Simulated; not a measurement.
# Ge2SmAg2, r2SCAN: a self-consistent calculation at fixed positions

Program: an electronic-structure code (development build), plane waves with its own PAW datasets. The cell is a known structure type with other elements put in, at an estimated volume. It was generated, and needn't be a real material.

## Input

Lengths are in Å, energies in eV and positions fractional. Keys for the starting density, mixing and convergence are left out.

```yaml
crystal:
  lattice:
    - [0.0, 4.22226, 0.0]
    - [4.22226, 0.0, 0.0]
    - [2.11113, 2.11113, -5.413284]
  atoms:
    - { symbol: Ge, position: [0.378, 0.378, 0.244] }
    - { symbol: Ge, position: [0.622, 0.622, 0.756] }
    - { symbol: Sm, position: [0.0, 0.0, 0.0] }
    - { symbol: Ag, position: [0.75, 0.25, 0.5] }
    - { symbol: Ag, position: [0.25, 0.75, 0.5] }
kpoints:
  mp_grid: { grid: [5, 5, 4], shift: [0.5, 0.5, 0.5] }
magnetization:
  spin_polarized: false
scf:
  occupations: { method: fermi_dirac }
  lower_state_search: standard
hamiltonian:
  pseudopotentials: { kind: paw }
  xc: r2scan
basis:
  ecutwfc: 500
```

## Result

- Free energy: -32068.6399 eV per cell, -6413.7280 eV per atom (its zero depends on the PAW datasets)
- Energy extrapolated to zero smearing: -32068.5538 eV per cell
- Valence electrons: 82
- k-points at the start of the run: 30
- Spin: not polarised

Electrons near each atom are the smooth valence density's integral over a sphere (radii in Å: Ge 1.40, Sm 1.40, Ag 1.40). The spheres may overlap, only waves up to 11 Å⁻¹ are summed, and the values aren't ionic charges.

| Atom | Electrons |
|---|---|
| Ge 1 | 13.22 |
| Ge 2 | 13.22 |
| Sm 3 | 13.61 |
| Ag 4 | 18.39 |
| Ag 5 | 18.39 |

Long-wave Fourier components of the smooth valence density, as its integral over the cell times exp(-iG·r), in electrons:

| h k l | d, Å | Re | Im |
|---|---|---|---|
| 0 0 1 | 5.413 | -19.4 | 0.00 |
| 0 1 0 | 3.934 | -5.21 | 0.00 |
| 0 1 1 | 3.934 | -5.21 | 0.00 |
| 1 0 0 | 3.934 | -5.21 | 0.00 |
| 1 0 1 | 3.934 | -5.21 | 0.00 |
| 1 1 1 | 2.986 | 2.68 | 0.00 |
| 1 -1 0 | 2.986 | 2.69 | 0.00 |
| 0 1 2 | 2.743 | 20.1 | 0.00 |
| 0 1 -1 | 2.743 | 20.1 | 0.00 |
| 1 0 2 | 2.743 | 20.1 | 0.00 |
| 1 0 -1 | 2.743 | 20.1 | 0.00 |
| 0 0 2 | 2.707 | 12.8 | 0.00 |
| 1 1 0 | 2.614 | 30.7 | 0.00 |
| 1 1 2 | 2.614 | 30.7 | 0.00 |

This state isn't known to be the ground state.
